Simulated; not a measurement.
# LaS2RbSe, r2SCAN: a self-consistent calculation at fixed positions

Program: an electronic-structure code (development build), plane waves with its own PAW datasets. The cell is a crystal's, with a point defect. It was generated, and needn't be a real material.

## Input

Lengths are in Å, energies in eV and positions fractional. Keys for the starting density, mixing and convergence are left out.

```yaml
crystal:
  lattice:
    - [4.539638, 0.046584, -0.014207]
    - [-2.229476, 3.884061, 0.021363]
    - [-2.281648, 1.308454, 8.078302]
  atoms:
    - { symbol: La, position: [0.488757, 0.502216, 0.49268] }
    - { symbol: S, position: [0.252003, 0.784205, 0.69997] }
    - { symbol: S, position: [0.77447, 0.230318, 0.294962] }
    - { symbol: Rb, position: [0.997207, 0.990562, 0.993661] }
    - { symbol: Se, position: [0.159027, 0.882652, 0.382511] }
kpoints:
  mp_grid: { grid: [5, 5, 3], shift: [0.5, 0.0, 0.0] }
magnetization:
  spin_polarized: false
scf:
  occupations: { method: fermi_dirac }
  lower_state_search: "off"
hamiltonian:
  pseudopotentials: { kind: paw }
  xc: r2scan
basis:
  ecutwfc: 500
```

## Result

- Free energy: -16837.2747 eV per cell, -3367.4549 eV per atom (its zero depends on the PAW datasets)
- Energy extrapolated to zero smearing: -16837.2126 eV per cell
- Valence electrons: 48
- k-points at the start of the run: 38
- Spin: not polarised

Electrons near each atom are the smooth valence density's integral over a sphere (radii in Å: La 1.40, S 1.32, Rb 1.40, Se 1.40). The spheres may overlap, only waves up to 11 Å⁻¹ are summed, and the values aren't ionic charges.

| Atom | Electrons |
|---|---|
| La 1 | 8.36 |
| S 2 | 5.28 |
| S 3 | 5.30 |
| Rb 4 | 7.47 |
| Se 5 | 15.31 |

Long-wave Fourier components of the smooth valence density, as its integral over the cell times exp(-iG·r), in electrons:

| h k l | d, Å | Re | Im |
|---|---|---|---|
| 0 0 1 | 8.066 | -15.8 | -10.3 |
| 0 0 2 | 4.033 | 6.19 | 13.5 |
| 1 0 0 | 3.907 | 7.01 | -11.0 |
| 0 1 0 | 3.852 | 10.2 | 8.76 |
| 1 -1 -1 | 3.846 | 9.98 | 7.04 |
| 1 0 -1 | 3.766 | 5.85 | 12.9 |
| 0 1 1 | 3.726 | 2.39 | -11.3 |
| 1 -1 0 | 3.693 | 1.66 | -11.5 |
| 1 0 1 | 3.311 | 4.05 | 3.52 |
| 1 -1 -2 | 3.286 | 3.54 | -0.22 |
| 0 1 -1 | 3.271 | 3.20 | -0.57 |
| 1 0 -2 | 3.068 | -5.95 | -7.36 |
| 0 1 2 | 3.051 | -4.30 | 9.03 |
| 1 -1 1 | 3.019 | -3.03 | 8.57 |

This state isn't known to be the ground state.
